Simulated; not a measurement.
# La2Ti2N4, PBE: a self-consistent calculation at fixed positions

Program: an electronic-structure code (development build), plane waves with its own PAW datasets. The cell is a known structure type with other elements put in, at an estimated volume. It was generated, and needn't be a real material.

## Input

Lengths are in Å, energies in eV and positions fractional. Keys for the starting density, mixing and convergence are left out.

```yaml
crystal:
  lattice:
    - [4.074346, 0.0, 0.0]
    - [0.0, 3.739621, 0.0]
    - [0.0, 0.0, 7.806205]
  atoms:
    - { symbol: La, position: [0.25, 0.75, 0.849] }
    - { symbol: La, position: [0.75, 0.25, 0.151] }
    - { symbol: Ti, position: [0.25, 0.75, 0.414] }
    - { symbol: Ti, position: [0.75, 0.25, 0.586] }
    - { symbol: "N", position: [0.25, 0.25, 0.5255] }
    - { symbol: "N", position: [0.75, 0.75, 0.4745] }
    - { symbol: "N", position: [0.25, 0.75, 0.1632] }
    - { symbol: "N", position: [0.75, 0.25, 0.8368] }
kpoints:
  mp_grid: { grid: [5, 5, 3], shift: [0.0, 0.5, 0.0] }
magnetization:
  spin_polarized: false
scf:
  occupations: { method: fermi_dirac }
  lower_state_search: "off"
hamiltonian:
  pseudopotentials: { kind: paw }
  xc: pbe
basis:
  ecutwfc: 420
```

## Result

- Free energy: -19047.1618 eV per cell, -2380.8952 eV per atom (its zero depends on the PAW datasets)
- Energy extrapolated to zero smearing: -19047.1056 eV per cell
- Valence electrons: 66
- k-points at the start of the run: 18
- Spin: not polarised

Electrons near each atom are the smooth valence density's integral over a sphere (radii in Å: La 1.40, Ti 1.40, N 1.02). The spheres may overlap, only waves up to 11 Å⁻¹ are summed, and the values aren't ionic charges.

| Atom | Electrons |
|---|---|
| La 1 | 8.28 |
| La 2 | 8.28 |
| Ti 3 | 11.62 |
| Ti 4 | 11.62 |
| N 5 | 4.93 |
| N 6 | 4.93 |
| N 7 | 4.81 |
| N 8 | 4.81 |

Long-wave Fourier components of the smooth valence density, as its integral over the cell times exp(-iG·r), in electrons:

| h k l | d, Å | Re | Im |
|---|---|---|---|
| 0 0 1 | 7.806 | -12.4 | 0.00 |
| 0 0 2 | 3.903 | 8.41 | 0.00 |
| 1 0 1 | 3.612 | -5.47 | 0.00 |
| 1 0 -1 | 3.612 | 5.47 | 0.00 |
| 0 1 1 | 3.373 | 8.04 | 0.00 |
| 0 1 -1 | 3.373 | -8.04 | 0.00 |
| 1 0 2 | 2.818 | 11.1 | 0.00 |
| 1 0 -2 | 2.818 | -11.1 | 0.00 |
| 1 1 0 | 2.755 | 20.4 | 0.00 |
| 1 -1 0 | 2.755 | -20.4 | 0.00 |
| 0 1 2 | 2.700 | -14.5 | 0.00 |
| 0 1 -2 | 2.700 | 14.5 | 0.00 |
| 0 0 3 | 2.602 | -16.7 | 0.00 |
| 1 1 1 | 2.598 | 1.68 | 0.00 |

This state isn't known to be the ground state.
